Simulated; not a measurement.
# O2, PBE: a self-consistent calculation at fixed positions

Program: an electronic-structure code (development build), plane waves with its own PAW datasets. The system is an isolated atom, molecule or cluster in a periodic box.

## Input

Lengths are in Å, energies in eV and positions fractional. Keys for the starting density, mixing and convergence are left out.

```yaml
crystal:
  lattice:
    - [10.768454, 0.0, 0.0]
    - [0.0, 6.861934, 0.0]
    - [0.0, 0.0, 9.369771]
  atoms:
    - { symbol: O, position: [0.566573, 0.688543, 0.594739] }
    - { symbol: O, position: [0.426782, 0.793355, 0.525356] }
kpoints:
  mp_grid: { grid: [1, 1, 1], shift: [0.0, 0.0, 0.0] }
magnetization:
  spin_polarized: false
scf:
  occupations: { method: fermi_dirac }
  lower_state_search: "off"
hamiltonian:
  pseudopotentials: { kind: paw }
  xc: pbe
basis:
  ecutwfc: 420
```

## Result

- Free energy: -1125.2474 eV per cell, -562.6237 eV per atom (its zero depends on the PAW datasets)
- Energy extrapolated to zero smearing: -1125.1087 eV per cell
- Valence electrons: 12
- k-points at the start of the run: 1
- Spin: not polarised

Electrons near each atom are the smooth valence density's integral over a sphere (radii in Å: O 0.95). The spheres may overlap, only waves up to 11 Å⁻¹ are summed, and the values aren't ionic charges.

| Atom | Electrons |
|---|---|
| O 1 | 5.06 |
| O 2 | 5.06 |

Long-wave Fourier components of the smooth valence density, as its integral over the cell times exp(-iG·r), in electrons:

| h k l | d, Å | Re | Im |
|---|---|---|---|
| 1 0 0 | 10.768 | -10.6 | -0.22 |
| 0 0 1 | 9.370 | -10.5 | 4.14 |
| 1 0 1 | 7.069 | 8.33 | -3.10 |
| 1 0 -1 | 7.069 | 10.0 | 4.23 |
| 0 1 0 | 6.862 | -0.60 | 10.5 |
| 1 1 0 | 5.787 | 0.83 | -10.7 |
| 1 -1 0 | 5.787 | 0.28 | 7.81 |
| 0 1 1 | 5.536 | -3.34 | -10.1 |
| 0 1 -1 | 5.536 | 3.85 | -8.31 |
| 2 0 0 | 5.384 | 6.84 | 0.29 |
| 1 1 1 | 4.923 | 2.90 | 9.39 |
| 1 1 -1 | 4.923 | -4.53 | 9.26 |
| 1 -1 1 | 4.923 | -2.33 | -5.31 |
| 1 -1 -1 | 4.923 | 2.97 | -8.36 |

This state isn't known to be the ground state.
